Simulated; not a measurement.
# RbCsTiKF6, RPBE: a self-consistent calculation at fixed positions

Program: an electronic-structure code (development build), plane waves with its own PAW datasets. The cell is a crystal's, with a point defect. It was generated, and needn't be a real material.

## Input

Lengths are in Å, energies in eV and positions fractional. Keys for the starting density, mixing and convergence are left out.

```yaml
crystal:
  lattice:
    - [-0.042428, 4.569072, 4.587707]
    - [4.591111, -0.019595, 4.564874]
    - [4.511897, 4.467025, 0.059619]
  atoms:
    - { symbol: Rb, position: [0.261083, 0.251913, 0.228797] }
    - { symbol: Cs, position: [0.758235, 0.759795, 0.752011] }
    - { symbol: Ti, position: [0.009397, 0.98485, 0.001033] }
    - { symbol: K, position: [0.490917, 0.498516, 0.502444] }
    - { symbol: F, position: [0.785816, 0.207319, 0.22561] }
    - { symbol: F, position: [0.201461, 0.792953, 0.222296] }
    - { symbol: F, position: [0.223603, 0.775458, 0.790128] }
    - { symbol: F, position: [0.791629, 0.219793, 0.794709] }
    - { symbol: F, position: [0.210861, 0.212758, 0.792052] }
    - { symbol: F, position: [0.774851, 0.778597, 0.208634] }
kpoints:
  mp_grid: { grid: [4, 4, 4], shift: [0.0, 0.5, 0.5] }
magnetization:
  spin_polarized: false
scf:
  occupations: { method: fermi_dirac }
  lower_state_search: "off"
hamiltonian:
  pseudopotentials: { kind: paw }
  xc: rpbe
basis:
  ecutwfc: 420
```

## Result

- Free energy: -17876.4758 eV per cell, -1787.6476 eV per atom (its zero depends on the PAW datasets)
- Energy extrapolated to zero smearing: -17876.3444 eV per cell
- Valence electrons: 81
- k-points at the start of the run: 32
- Spin: not polarised

Electrons near each atom are the smooth valence density's integral over a sphere (radii in Å: Rb 1.40, Cs 1.40, Ti 1.40, K 1.40, F 0.96). The spheres may overlap, only waves up to 11 Å⁻¹ are summed, and the values aren't ionic charges.

| Atom | Electrons |
|---|---|
| Rb 1 | 7.45 |
| Cs 2 | 6.72 |
| Ti 3 | 11.86 |
| K 4 | 7.89 |
| F 5 | 6.72 |
| F 6 | 6.76 |
| F 7 | 6.75 |
| F 8 | 6.74 |
| F 9 | 6.74 |
| F 10 | 6.73 |

Long-wave Fourier components of the smooth valence density, as its integral over the cell times exp(-iG·r), in electrons:

| h k l | d, Å | Re | Im |
|---|---|---|---|
| 1 0 0 | 5.317 | 11.3 | -1.36 |
| 0 1 0 | 5.281 | 11.4 | 0.31 |
| 1 1 1 | 5.251 | 9.95 | 0.34 |
| 0 0 1 | 5.160 | 12.5 | -0.82 |
| 0 1 1 | 4.571 | 18.3 | -0.52 |
| 1 1 0 | 4.546 | 18.3 | 1.10 |
| 1 0 1 | 4.526 | 18.9 | -0.47 |
| 1 -1 0 | 3.260 | 12.1 | -0.67 |
| 2 1 1 | 3.237 | 12.0 | -1.72 |
| 1 2 1 | 3.237 | 11.2 | -1.84 |
| 1 0 -1 | 3.210 | 11.4 | -0.89 |
| 0 1 -1 | 3.178 | 11.6 | 0.83 |
| 1 1 2 | 3.174 | 11.6 | 3.52 |
| 0 2 1 | 2.775 | -1.02 | 1.88 |

This state isn't known to be the ground state.
